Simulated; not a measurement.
# W4Co2, a composed functional: a self-consistent calculation at fixed positions

Program: an electronic-structure code (development build), plane waves with its own PAW datasets. The cell is a known structure type with other elements put in, at an estimated volume. It was generated, and needn't be a real material.

## Input

Lengths are in Å, energies in eV and positions fractional. Keys for the starting density, mixing and convergence are left out.

```yaml
crystal:
  lattice:
    - [0.0, 3.69952147, 3.69952147]
    - [3.69952147, 0.0, 3.69952147]
    - [3.69952147, 3.69952147, 0.0]
  atoms:
    - { symbol: W, position: [0.625, 0.625, 0.625] }
    - { symbol: W, position: [0.125, 0.625, 0.625] }
    - { symbol: W, position: [0.625, 0.625, 0.125] }
    - { symbol: W, position: [0.625, 0.125, 0.625] }
    - { symbol: Co, position: [0.0, 0.0, 0.0] }
    - { symbol: Co, position: [0.25, 0.25, 0.25] }
kpoints:
  mp_grid: { grid: [4, 4, 4], shift: [0.0, 0.0, 0.0] }
magnetization:
  spin_polarized: false
scf:
  occupations: { method: cold, width: 0.0196 }
  lower_state_search: "off"
hamiltonian:
  pseudopotentials: { kind: paw }
  xc: { exchange: r2scan, correlation: pbesol }
basis:
  ecutwfc: 500
```

## Result

- Free energy: -51903.4333 eV per cell, -8650.5722 eV per atom (its zero depends on the PAW datasets)
- Energy extrapolated to zero smearing: -51903.4332 eV per cell
- Valence electrons: 90
- k-points at the start of the run: 8
- Spin: not polarised

Electrons near each atom are the smooth valence density's integral over a sphere (radii in Å: W 1.40, Co 1.39). The spheres may overlap, only waves up to 11 Å⁻¹ are summed, and the values aren't ionic charges.

| Atom | Electrons |
|---|---|
| W 1 | 12.74 |
| W 2 | 12.74 |
| W 3 | 12.74 |
| W 4 | 12.74 |
| Co 5 | 16.18 |
| Co 6 | 16.18 |

Long-wave Fourier components of the smooth valence density, as its integral over the cell times exp(-iG·r), in electrons:

| h k l | d, Å | Re | Im |
|---|---|---|---|
| 0 0 1 | 4.272 | 0.36 | -0.36 |
| 0 1 0 | 4.272 | 0.36 | -0.36 |
| 1 0 0 | 4.272 | 0.36 | -0.36 |
| 1 1 1 | 4.272 | 0.36 | 0.36 |
| 0 1 -1 | 2.616 | 23.5 | 0.00 |
| 1 0 -1 | 2.616 | 23.5 | 0.00 |
| 1 1 2 | 2.616 | 23.5 | 0.00 |
| 1 2 1 | 2.616 | 23.5 | 0.00 |
| 1 -1 0 | 2.616 | 23.5 | 0.00 |
| 2 1 1 | 2.616 | 23.5 | 0.00 |
| 0 1 2 | 2.231 | 17.1 | 17.1 |
| 0 2 1 | 2.231 | 17.1 | 17.1 |
| 1 0 2 | 2.231 | 17.1 | 17.1 |
| 1 1 -1 | 2.231 | 17.1 | -17.1 |

This state isn't known to be the ground state.
